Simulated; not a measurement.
# B2O6Li2Cd2, a composed functional: a self-consistent calculation at fixed positions

Program: an electronic-structure code (development build), plane waves with its own PAW datasets. The cell is a known structure type with other elements put in, at an estimated volume, with no exact symmetry. It was generated, and needn't be a real material.

## Input

Lengths are in Å, energies in eV and positions fractional. Keys for the starting density, mixing and convergence are left out.

```yaml
crystal:
  lattice:
    - [1.96538297, 4.02505953, 2.62355021]
    - [6.04859385, 0.00466149, -0.00749277]
    - [-0.02611952, 0.13010112, -5.25305014]
  atoms:
    - { symbol: B, position: [0.181102, 0.691655, 0.936102] }
    - { symbol: B, position: [0.828292, 0.280174, 0.074664] }
    - { symbol: O, position: [0.364293, 0.835657, 0.842429] }
    - { symbol: O, position: [0.646637, 0.160032, 0.133338] }
    - { symbol: O, position: [0.246598, 0.684924, 0.196624] }
    - { symbol: O, position: [0.731242, 0.289568, 0.777192] }
    - { symbol: Li, position: [0.410708, 0.345895, 0.346506] }
    - { symbol: Li, position: [0.584418, 0.648453, 0.666209] }
    - { symbol: Cd, position: [0.108836, 0.277227, 0.716438] }
    - { symbol: Cd, position: [0.827926, 0.755348, 0.240405] }
    - { symbol: O, position: [0.106375, 0.299408, 0.334638] }
    - { symbol: O, position: [0.973462, 0.682935, 0.718557] }
kpoints:
  mp_grid: { grid: [5, 4, 4], shift: [0.5, 0.5, 0.0] }
magnetization:
  spin_polarized: false
scf:
  occupations: { method: methfessel_paxton, width: 0.1074 }
  lower_state_search: "off"
hamiltonian:
  pseudopotentials: { kind: paw }
  xc: { exchange: pbe, correlation: lda }
basis:
  ecutwfc: 420
```

## Result

- Free energy: -20809.1017 eV per cell, -1734.0918 eV per atom (its zero depends on the PAW datasets)
- Energy extrapolated to zero smearing: -20809.1017 eV per cell
- Valence electrons: 88
- k-points at the start of the run: 40
- Spin: not polarised

Electrons near each atom are the smooth valence density's integral over a sphere (radii in Å: B 1.15, O 0.95, Li 1.40, Cd 1.40). The spheres may overlap, only waves up to 11 Å⁻¹ are summed, and the values aren't ionic charges.

| Atom | Electrons |
|---|---|
| B 1 | 6.43 |
| B 2 | 4.46 |
| O 3 | 5.70 |
| O 4 | 5.77 |
| O 5 | 6.06 |
| O 6 | 5.90 |
| Li 7 | 4.41 |
| Li 8 | 3.64 |
| Cd 9 | 18.94 |
| Cd 10 | 18.82 |
| O 11 | 5.88 |
| O 12 | 6.16 |

Long-wave Fourier components of the smooth valence density, as its integral over the cell times exp(-iG·r), in electrons:

| h k l | d, Å | Re | Im |
|---|---|---|---|
| 0 1 0 | 5.456 | -8.00 | -0.30 |
| 0 0 1 | 4.470 | 4.01 | 1.04 |
| 1 0 -1 | 4.370 | -22.2 | -0.46 |
| 1 1 0 | 4.274 | -16.8 | 0.58 |
| 1 0 0 | 4.087 | 19.5 | 1.58 |
| 0 1 1 | 3.914 | 24.4 | 2.99 |
| 1 1 -1 | 3.904 | -13.3 | 0.92 |
| 0 1 -1 | 3.131 | -13.3 | 8.29 |
| 1 -1 -1 | 3.067 | -4.77 | 5.34 |
| 1 2 0 | 2.926 | -12.7 | -0.79 |
| 1 -1 0 | 2.751 | 2.73 | 6.01 |
| 0 2 0 | 2.728 | -44.2 | 2.76 |
| 1 1 1 | 2.636 | 27.6 | 6.26 |
| 1 0 -2 | 2.627 | -21.9 | 0.65 |

This state isn't known to be the ground state.
